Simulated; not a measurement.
# ScV2O8K3, r2SCAN: a self-consistent calculation at fixed positions

Program: an electronic-structure code (development build), plane waves with its own PAW datasets. The cell is strained, with displaced atoms. It was generated, and needn't be a real material.

## Input

Lengths are in Å, energies in eV and positions fractional. Keys for the starting density, mixing and convergence are left out.

```yaml
crystal:
  lattice:
    - [5.80176379, 0.00837624, 0.03034926]
    - [-2.89362785, 5.00075463, -0.0058049]
    - [0.03935746, 0.01403057, 7.41237519]
  atoms:
    - { symbol: Sc, position: [0.99696522, 0.0015599, 0.49667169] }
    - { symbol: V, position: [0.66245729, 0.32513487, 0.74356155] }
    - { symbol: V, position: [0.33436015, 0.66958289, 0.25621526] }
    - { symbol: O, position: [0.66261013, 0.33293035, 0.9635405] }
    - { symbol: O, position: [0.3369527, 0.66844949, 0.03870637] }
    - { symbol: O, position: [0.34181416, 0.16704691, 0.66584024] }
    - { symbol: O, position: [0.82199841, 0.17298656, 0.6632545] }
    - { symbol: O, position: [0.8297948, 0.65165339, 0.66238076] }
    - { symbol: O, position: [0.17013076, 0.33531874, 0.33014222] }
    - { symbol: O, position: [0.1674044, 0.83131678, 0.3331986] }
    - { symbol: O, position: [0.65443894, 0.82943933, 0.33150238] }
    - { symbol: K, position: [0.66600446, 0.33900894, 0.30863967] }
    - { symbol: K, position: [0.33371448, 0.66432975, 0.69461302] }
    - { symbol: K, position: [0.99399661, 0.99520883, 0.9974533] }
kpoints:
  mp_grid: { grid: [4, 4, 3], shift: [0.5, 0.0, 0.5] }
magnetization:
  spin_polarized: false
scf:
  occupations: { method: fermi_dirac, width: 0.0411 }
  lower_state_search: "off"
hamiltonian:
  pseudopotentials: { kind: paw }
  xc: r2scan
basis:
  ecutwfc: 500
```

## Result

- Free energy: -17168.8473 eV per cell, -1226.3462 eV per atom (its zero depends on the PAW datasets)
- Energy extrapolated to zero smearing: -17168.8473 eV per cell
- Valence electrons: 112
- k-points at the start of the run: 24
- Spin: not polarised

Electrons near each atom are the smooth valence density's integral over a sphere (radii in Å: Sc 1.40, V 1.40, O 0.95, K 1.40). The spheres may overlap, only waves up to 11 Å⁻¹ are summed, and the values aren't ionic charges.

| Atom | Electrons |
|---|---|
| Sc 1 | 9.87 |
| V 2 | 15.21 |
| V 3 | 14.99 |
| O 4 | 5.75 |
| O 5 | 5.77 |
| O 6 | 5.77 |
| O 7 | 5.82 |
| O 8 | 5.76 |
| O 9 | 5.76 |
| O 10 | 5.76 |
| O 11 | 5.78 |
| K 12 | 7.87 |
| K 13 | 7.87 |
| K 14 | 7.80 |

Long-wave Fourier components of the smooth valence density, as its integral over the cell times exp(-iG·r), in electrons:

| h k l | d, Å | Re | Im |
|---|---|---|---|
| 0 0 1 | 7.412 | -14.5 | -0.35 |
| 1 0 0 | 5.026 | -3.86 | 0.41 |
| 1 -1 0 | 5.013 | -3.31 | -0.30 |
| 0 1 0 | 5.005 | -2.58 | -0.22 |
| 1 0 1 | 4.181 | -23.3 | -0.72 |
| 1 -1 1 | 4.167 | 11.4 | -0.64 |
| 0 1 1 | 4.155 | 11.6 | 0.47 |
| 0 1 -1 | 4.141 | -23.5 | 0.45 |
| 1 -1 -1 | 4.139 | -22.8 | 1.32 |
| 1 0 -1 | 4.138 | 10.8 | 0.20 |
| 0 0 2 | 3.706 | -20.2 | 0.09 |
| 1 0 2 | 2.998 | 16.8 | 1.38 |
| 1 -1 2 | 2.990 | 18.4 | 0.93 |
| 0 1 2 | 2.984 | 17.7 | 0.79 |

This state isn't known to be the ground state.
